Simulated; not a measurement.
# Cu2S8K4Nb2, a composed functional: a self-consistent calculation at fixed positions

Program: an electronic-structure code (development build), plane waves with its own PAW datasets. The cell is a slab in vacuum. It was generated, and needn't be a real material.

## Input

Lengths are in Å, energies in eV and positions fractional. Keys for the starting density, mixing and convergence are left out.

```yaml
crystal:
  lattice:
    - [5.557523, 0.0, 0.0]
    - [2.875715, -6.625337, 0.0]
    - [0.0, 0.0, 26.12317397]
  atoms:
    - { symbol: Cu, position: [0.257054, 0.297013, 0.38713832] }
    - { symbol: Cu, position: [0.273152, 0.725639, 0.62195145] }
    - { symbol: S, position: [0.073248, 0.023345, 0.43850954] }
    - { symbol: S, position: [0.398149, 0.427117, 0.43266811] }
    - { symbol: S, position: [0.924653, 0.466967, 0.33058661] }
    - { symbol: S, position: [0.610637, 0.035477, 0.33969846] }
    - { symbol: S, position: [0.437623, 0.933061, 0.5664877] }
    - { symbol: S, position: [0.106221, 0.531199, 0.56641981] }
    - { symbol: S, position: [0.612278, 0.554378, 0.66249463] }
    - { symbol: S, position: [0.879646, 0.938208, 0.66345825] }
    - { symbol: K, position: [0.769508, 0.25846, 0.54444634] }
    - { symbol: K, position: [0.217914, 0.270343, 0.67461841] }
    - { symbol: K, position: [0.72761, 0.784426, 0.45183416] }
    - { symbol: K, position: [0.230466, 0.766148, 0.3253816] }
    - { symbol: Nb, position: [0.745641, 0.276496, 0.38074473] }
    - { symbol: Nb, position: [0.766623, 0.744216, 0.60752333] }
kpoints:
  mp_grid: { grid: [4, 3, 1], shift: [0.0, 0.0, 0.0] }
magnetization:
  spin_polarized: false
scf:
  occupations: { method: fermi_dirac }
  lower_state_search: "off"
hamiltonian:
  pseudopotentials: { kind: paw }
  xc: { exchange: { rpw86: 0.66, b88: 0.34 }, correlation: pbe }
efield:
  axis: 3
  dipole_correction: true
basis:
  ecutwfc: 420
```

## Result

- Free energy: -35981.0421 eV per cell, -2248.8151 eV per atom (its zero depends on the PAW datasets)
- Energy extrapolated to zero smearing: -35981.0393 eV per cell
- Valence electrons: 148
- k-points at the start of the run: 7
- Spin: not polarised

Electrons near each atom are the smooth valence density's integral over a sphere (radii in Å: Cu 1.40, S 1.32, K 1.40, Nb 1.40). The spheres may overlap, only waves up to 11 Å⁻¹ are summed, and the values aren't ionic charges.

| Atom | Electrons |
|---|---|
| Cu 1 | 19.20 |
| Cu 2 | 18.86 |
| S 3 | 5.22 |
| S 4 | 5.91 |
| S 5 | 5.35 |
| S 6 | 5.31 |
| S 7 | 5.61 |
| S 8 | 5.51 |
| S 9 | 5.52 |
| S 10 | 5.40 |
| K 11 | 7.81 |
| K 12 | 7.79 |
| K 13 | 7.81 |
| K 14 | 7.81 |
| Nb 15 | 11.43 |
| Nb 16 | 11.98 |

Long-wave Fourier components of the smooth valence density, as its integral over the cell times exp(-iG·r), in electrons:

| h k l | d, Å | Re | Im |
|---|---|---|---|
| 0 0 1 | 26.123 | -107 | -0.03 |
| 0 0 2 | 13.062 | 16.4 | 0.00 |
| 0 0 3 | 8.708 | 54.9 | -0.26 |
| 0 1 0 | 6.625 | -8.97 | 2.22 |
| 0 0 4 | 6.531 | -67.4 | 1.01 |
| 0 1 1 | 6.422 | -21.4 | -0.90 |
| 0 1 -1 | 6.422 | 33.4 | -1.29 |
| 0 1 2 | 5.909 | 45.0 | -1.70 |
| 0 1 -2 | 5.909 | -43.3 | -0.80 |
| 0 1 3 | 5.273 | -47.4 | 3.23 |
| 0 1 -3 | 5.273 | 33.1 | 2.22 |
| 0 0 5 | 5.225 | 36.5 | -1.56 |
| 1 1 0 | 5.152 | -1.67 | 6.73 |
| 1 0 0 | 5.098 | -0.11 | -12.0 |

This state isn't known to be the ground state.
